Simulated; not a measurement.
# Ge3Ni3S12Cu6, a composed functional: a self-consistent calculation at fixed positions

Program: an electronic-structure code (development build), plane waves with its own PAW datasets. The cell is a slab in vacuum. It was generated, and needn't be a real material.

## Input

Lengths are in Å, energies in eV and positions fractional. Keys for the starting density, mixing and convergence are left out.

```yaml
crystal:
  lattice:
    - [6.417723, 0.0, 0.0]
    - [1.979028, -4.72523, 0.0]
    - [0.0, 0.0, 30.69271354]
  atoms:
    - { symbol: Ge, position: [0.021758, 0.522813, 0.27693869] }
    - { symbol: Ge, position: [0.427571, 0.300256, 0.42973052] }
    - { symbol: Ge, position: [0.822801, 0.119734, 0.58477108] }
    - { symbol: Ni, position: [0.194701, 0.894966, 0.35146676], spin: 2.0 }
    - { symbol: Ni, position: [0.597827, 0.711325, 0.50771564], spin: -2.0 }
    - { symbol: Ni, position: [0.008483, 0.525406, 0.65786399], spin: 2.0 }
    - { symbol: S, position: [0.093373, 0.171773, 0.41953796] }
    - { symbol: S, position: [0.501499, 0.97718, 0.56603725] }
    - { symbol: S, position: [0.886571, 0.798004, 0.72306131] }
    - { symbol: S, position: [0.335934, 0.071602, 0.29990833] }
    - { symbol: S, position: [0.733551, 0.933004, 0.45375129] }
    - { symbol: S, position: [0.164122, 0.610652, 0.60831138] }
    - { symbol: S, position: [0.951899, 0.72529, 0.34778287] }
    - { symbol: S, position: [0.282444, 0.629059, 0.49392403] }
    - { symbol: S, position: [0.710755, 0.425915, 0.64884314] }
    - { symbol: S, position: [0.53239, 0.495251, 0.36834212] }
    - { symbol: S, position: [0.911345, 0.300108, 0.53357701] }
    - { symbol: S, position: [0.311047, 0.095011, 0.67871438] }
    - { symbol: Cu, position: [0.581351, 0.191503, 0.31763567], spin: 1.0 }
    - { symbol: Cu, position: [0.031335, 0.026618, 0.47740144], spin: -1.0 }
    - { symbol: Cu, position: [0.416886, 0.803839, 0.63171147], spin: 1.0 }
    - { symbol: Cu, position: [0.819897, 0.618128, 0.39856612], spin: 1.0 }
    - { symbol: Cu, position: [0.203304, 0.399692, 0.55299314], spin: -1.0 }
    - { symbol: Cu, position: [0.592236, 0.256746, 0.70557956], spin: 1.0 }
kpoints:
  mp_grid: { grid: [3, 4, 1], shift: [0.0, 0.5, 0.0] }
magnetization:
  spin_polarized: true
scf:
  occupations: { method: fermi_dirac }
hamiltonian:
  pseudopotentials: { kind: paw }
  xc: { exchange: r2scan, correlation: pbe }
efield:
  axis: 3
  dipole_correction: true
basis:
  ecutwfc: 500
```

## Result

- Free energy: -81095.3437 eV per cell, -3378.9727 eV per atom (its zero depends on the PAW datasets)
- Energy extrapolated to zero smearing: -81095.1856 eV per cell
- Valence electrons: 282
- k-points at the start of the run: 6
- Spin: collinear

Electrons near each atom are the smooth valence density's integral over a sphere (radii in Å: Ge 1.40, Ni 1.38, S 1.32, Cu 1.40). The spheres may overlap, only waves up to 11 Å⁻¹ are summed, and the values aren't ionic charges. The spin moments are the program's own, from other spheres that don't overlap.

| Atom | Electrons | Spin moment, μB |
|---|---|---|
| Ge 1 | 12.53 | -0.02 |
| Ge 2 | 12.86 | 0.00 |
| Ge 3 | 13.06 | 0.00 |
| Ni 4 | 17.73 | 1.24 |
| Ni 5 | 17.59 | -1.19 |
| Ni 6 | 17.96 | 1.01 |
| S 7 | 5.56 | 0.04 |
| S 8 | 5.46 | -0.07 |
| S 9 | 5.08 | 0.45 |
| S 10 | 5.68 | 0.07 |
| S 11 | 5.53 | -0.03 |
| S 12 | 5.88 | 0.04 |
| S 13 | 5.87 | 0.06 |
| S 14 | 5.54 | -0.04 |
| S 15 | 5.55 | 0.05 |
| S 16 | 5.51 | 0.07 |
| S 17 | 5.82 | -0.02 |
| S 18 | 5.48 | 0.06 |
| Cu 19 | 18.88 | 0.07 |
| Cu 20 | 19.42 | -0.03 |
| Cu 21 | 19.16 | -0.01 |
| Cu 22 | 19.13 | 0.04 |
| Cu 23 | 19.21 | -0.02 |
| Cu 24 | 18.33 | 0.12 |

Long-wave Fourier components of the smooth valence density, as the integral over the cell of the density times exp(-iG·r), in electrons:

| h k l | d, Å | Re | Im |
|---|---|---|---|
| 0 0 1 | 30.693 | -192 | -0.29 |
| 0 0 2 | 15.346 | 22.3 | -1.85 |
| 0 0 3 | 10.231 | 60.0 | 3.56 |
| 0 0 4 | 7.673 | -21.9 | -1.80 |
| 0 0 5 | 6.138 | -33.8 | -0.61 |
| 1 0 0 | 5.920 | 2.31 | -0.57 |
| 1 0 1 | 5.812 | -9.49 | -6.71 |
| 1 0 -1 | 5.812 | 1.05 | 14.2 |
| 1 0 2 | 5.523 | 3.24 | -1.75 |
| 1 0 -2 | 5.523 | 15.5 | -10.9 |
| 1 0 3 | 5.124 | 9.86 | 5.09 |
| 1 0 -3 | 5.124 | -32.8 | -4.94 |
| 0 0 6 | 5.115 | 31.5 | -0.49 |
| 0 1 0 | 4.725 | -9.16 | -5.15 |

This state isn't known to be the ground state.
